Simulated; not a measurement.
# La2PdO4, r2SCAN with spin-orbit coupling: a self-consistent calculation at fixed positions

Program: an electronic-structure code (development build), plane waves with its own PAW datasets. The cell matches entry 1000483 of the Crystallography Open Database, at 0.993 times its volume per atom.

## Input

Lengths are in Å, energies in eV and positions fractional. Keys for the starting density, mixing and convergence are left out.

```yaml
crystal:
  lattice:
    - [0.0, 4.044965, 0.0]
    - [4.044965, 0.0, 0.0]
    - [2.022483, 2.022483, -6.294385]
  atoms:
    - { symbol: La, position: [0.351, 0.351, 0.298] }
    - { symbol: La, position: [0.649, 0.649, 0.702] }
    - { symbol: Pd, position: [0.0, 0.0, 0.0], spin: 1, spin_axis: [0.29253, 0.29253, -0.91041] }
    - { symbol: O, position: [0.5, 0.0, 0.0] }
    - { symbol: O, position: [0.0, 0.5, 0.0] }
    - { symbol: O, position: [0.75, 0.25, 0.5] }
    - { symbol: O, position: [0.25, 0.75, 0.5] }
kpoints:
  mp_grid: { grid: [5, 5, 3], shift: [0.0, 0.0, 0.5] }
magnetization:
  noncollinear: true
  spin_orbit: true
scf:
  occupations: { method: fermi_dirac }
hamiltonian:
  pseudopotentials: { kind: paw_fr }
  xc: r2scan
basis:
  ecutwfc: 500
```

## Result

- Free energy: -21763.3890 eV per cell, -3109.0556 eV per atom (its zero depends on the PAW datasets)
- Energy extrapolated to zero smearing: -21763.3656 eV per cell
- Valence electrons: 64
- k-points at the start of the run: 24
- Spin: spinor wavefunctions, with every site's spin moment under 0.01 μB

Electrons near each atom are the smooth valence density's integral over a sphere (radii in Å: La 1.40, Pd 1.40, O 0.95). The spheres may overlap, only waves up to 11 Å⁻¹ are summed, and the values aren't ionic charges.

| Atom | Electrons |
|---|---|
| La 1 | 8.25 |
| La 2 | 8.25 |
| Pd 3 | 17.58 |
| O 4 | 5.70 |
| O 5 | 5.70 |
| O 6 | 5.74 |
| O 7 | 5.74 |

Long-wave Fourier components of the smooth valence density, as its integral over the cell times exp(-iG·r), in electrons:

| h k l | d, Å | Re | Im |
|---|---|---|---|
| 0 0 1 | 6.294 | 10.9 | 0.00 |
| 0 1 1 | 3.851 | 6.74 | 0.00 |
| 1 0 1 | 3.851 | 6.74 | 0.00 |
| 0 1 0 | 3.851 | 6.74 | 0.00 |
| 1 0 0 | 3.851 | 6.74 | 0.00 |
| 0 0 2 | 3.147 | 23.4 | 0.00 |
| 0 1 2 | 2.912 | 18.5 | 0.00 |
| 1 0 2 | 2.912 | 18.5 | 0.00 |
| 0 1 -1 | 2.912 | 18.5 | 0.00 |
| 1 0 -1 | 2.912 | 18.5 | 0.00 |
| 1 -1 0 | 2.860 | 0.94 | 0.00 |
| 1 1 1 | 2.860 | 0.94 | 0.00 |
| 1 1 2 | 2.604 | 8.60 | 0.00 |
| 1 -1 1 | 2.604 | 8.60 | 0.00 |

This state isn't known to be the ground state.
